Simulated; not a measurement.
# Fe2F12Rb4Na2, LDA: a self-consistent calculation at fixed positions

Program: an electronic-structure code (development build), plane waves with its own PAW datasets. The cell is strained, with displaced atoms. It was generated, and needn't be a real material.

## Input

Lengths are in Å, energies in eV and positions fractional. Keys for the starting density, mixing and convergence are left out.

```yaml
crystal:
  lattice:
    - [-8.40471, 4.257893, 4.248888]
    - [4.165356, -0.009017, 4.183907]
    - [4.166029, 4.194931, -0.00969]
  atoms:
    - { symbol: Fe, position: [0.994398, 0.994721, 0.032792] }
    - { symbol: Fe, position: [0.504193, 0.511749, 0.478915] }
    - { symbol: F, position: [0.402254, 0.61497, 0.616397] }
    - { symbol: F, position: [0.894501, 0.130649, 0.105795] }
    - { symbol: F, position: [0.113156, 0.895812, 0.339985] }
    - { symbol: F, position: [0.623884, 0.390842, 0.85468] }
    - { symbol: F, position: [0.107554, 0.889667, 0.85844] }
    - { symbol: F, position: [0.626318, 0.371228, 0.402025] }
    - { symbol: F, position: [0.383967, 0.564808, 0.195095] }
    - { symbol: F, position: [0.89477, 0.108372, 0.660879] }
    - { symbol: F, position: [0.11816, 0.34925, 0.903779] }
    - { symbol: F, position: [0.610122, 0.836518, 0.383992] }
    - { symbol: F, position: [0.376722, 0.146119, 0.616155] }
    - { symbol: F, position: [0.867763, 0.649381, 0.089573] }
    - { symbol: Rb, position: [0.133877, 0.357387, 0.372695] }
    - { symbol: Rb, position: [0.620864, 0.853564, 0.892135] }
    - { symbol: Rb, position: [0.378627, 0.112847, 0.15117] }
    - { symbol: Rb, position: [0.870841, 0.670311, 0.632199] }
    - { symbol: Na, position: [0.24435, 0.754507, 0.764524] }
    - { symbol: Na, position: [0.740149, 0.271559, 0.223286] }
kpoints:
  mp_grid: { grid: [2, 4, 4], shift: [0.0, 0.0, 0.0] }
magnetization:
  spin_polarized: false
scf:
  occupations: { method: fermi_dirac, width: 0.0484 }
  lower_state_search: "off"
hamiltonian:
  pseudopotentials: { kind: paw }
  xc: lda
basis:
  ecutwfc: 420
```

## Result

- Free energy: -33996.1841 eV per cell, -1699.8092 eV per atom (its zero depends on the PAW datasets)
- Energy extrapolated to zero smearing: -33996.0604 eV per cell
- Valence electrons: 170
- k-points at the start of the run: 20
- Spin: not polarised

Electrons near each atom are the smooth valence density's integral over a sphere (radii in Å: Fe 1.40, F 0.96, Rb 1.40, Na 1.40). The spheres may overlap, only waves up to 11 Å⁻¹ are summed, and the values aren't ionic charges.

| Atom | Electrons |
|---|---|
| Fe 1 | 16.69 |
| Fe 2 | 16.92 |
| F 3 | 6.68 |
| F 4 | 6.73 |
| F 5 | 6.70 |
| F 6 | 6.66 |
| F 7 | 6.65 |
| F 8 | 6.67 |
| F 9 | 6.74 |
| F 10 | 6.65 |
| F 11 | 6.65 |
| F 12 | 6.70 |
| F 13 | 6.65 |
| F 14 | 6.66 |
| Rb 15 | 7.47 |
| Rb 16 | 7.46 |
| Rb 17 | 7.45 |
| Rb 18 | 7.48 |
| Na 19 | 8.49 |
| Na 20 | 8.63 |

Long-wave Fourier components of the smooth valence density, as its integral over the cell times exp(-iG·r), in electrons:

| h k l | d, Å | Re | Im |
|---|---|---|---|
| 1 0 0 | 9.769 | -0.50 | 1.62 |
| 0 0 1 | 5.063 | 1.20 | -4.52 |
| 0 1 0 | 5.053 | -0.20 | 0.70 |
| 1 -1 -1 | 5.029 | -4.84 | 3.29 |
| 2 0 0 | 4.885 | 21.1 | -1.79 |
| 1 0 -1 | 4.843 | 25.0 | 1.15 |
| 1 -1 0 | 4.842 | 28.1 | -1.92 |
| 0 1 1 | 4.828 | 13.1 | -0.38 |
| 1 0 1 | 4.213 | 43.1 | 5.64 |
| 1 1 0 | 4.202 | 42.7 | -3.31 |
| 2 -1 -1 | 4.184 | 43.6 | 5.64 |
| 2 -1 0 | 3.860 | 4.44 | -0.36 |
| 2 0 -1 | 3.857 | -2.13 | 3.00 |
| 1 1 1 | 3.857 | -1.74 | -1.29 |

This state isn't known to be the ground state.
